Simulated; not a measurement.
# Nd4Pr4, LDA: a self-consistent calculation at fixed positions

Program: an electronic-structure code (development build), plane waves with its own PAW datasets. The cell is a crystal's, with a point defect. It was generated, and needn't be a real material.

## Input

Lengths are in Å, energies in eV and positions fractional. Keys for the starting density, mixing and convergence are left out.

```yaml
crystal:
  lattice:
    - [4.042613, -0.006892, -4.054375]
    - [-0.002552, 8.193233, 0.011233]
    - [4.037982, 0.004341, 4.049744]
  atoms:
    - { symbol: Nd, position: [0.983381, 0.260181, 0.499706] }
    - { symbol: Nd, position: [0.008297, 0.753443, 0.532515] }
    - { symbol: Nd, position: [0.492508, 0.252523, 0.032907] }
    - { symbol: Pr, position: [0.484048, 0.766402, 0.005132] }
    - { symbol: Pr, position: [0.011479, 0.988676, 0.011847] }
    - { symbol: Pr, position: [0.981072, 0.514524, 0.011611] }
    - { symbol: Nd, position: [0.521026, 0.001971, 0.541098] }
    - { symbol: Pr, position: [0.516274, 0.523585, 0.501396] }
kpoints:
  mp_grid: { grid: [3, 3, 3], shift: [0.5, 0.5, 0.0] }
magnetization:
  spin_polarized: false
scf:
  occupations: { method: fermi_dirac }
  lower_state_search: "off"
hamiltonian:
  pseudopotentials: { kind: paw }
  xc: lda
basis:
  ecutwfc: 420
```

## Result

- Free energy: -55575.3052 eV per cell, -6946.9132 eV per atom (its zero depends on the PAW datasets)
- Energy extrapolated to zero smearing: -55573.4124 eV per cell
- Valence electrons: 108
- k-points at the start of the run: 14
- Spin: not polarised

Electrons near each atom are the smooth valence density's integral over a sphere (radii in Å: Nd 1.40, Pr 1.40). The spheres may overlap, only waves up to 11 Å⁻¹ are summed, and the values aren't ionic charges.

| Atom | Electrons |
|---|---|
| Nd 1 | 11.57 |
| Nd 2 | 11.62 |
| Nd 3 | 11.56 |
| Pr 4 | 10.52 |
| Pr 5 | 10.49 |
| Pr 6 | 10.48 |
| Nd 7 | 11.60 |
| Pr 8 | 10.48 |

Long-wave Fourier components of the smooth valence density, as its integral over the cell times exp(-iG·r), in electrons:

| h k l | d, Å | Re | Im |
|---|---|---|---|
| 0 1 0 | 8.193 | 1.61 | 2.39 |
| 1 0 0 | 5.725 | 0.04 | 2.03 |
| 0 0 1 | 5.719 | -1.72 | 1.08 |
| 1 -1 0 | 4.698 | -4.05 | -2.89 |
| 0 1 1 | 4.693 | -3.26 | 2.13 |
| 1 1 0 | 4.688 | -0.37 | -0.07 |
| 0 1 -1 | 4.686 | 4.16 | -2.93 |
| 0 2 0 | 4.097 | -2.33 | 0.60 |
| 1 0 -1 | 4.052 | -1.76 | -3.66 |
| 1 0 1 | 4.040 | -2.34 | -2.88 |
| 1 -1 -1 | 3.636 | 1.63 | -2.66 |
| 1 1 -1 | 3.628 | 0.22 | 3.26 |
| 1 -1 1 | 3.625 | 1.20 | -6.88 |
| 1 1 1 | 3.623 | -0.83 | -0.40 |

This state isn't known to be the ground state.
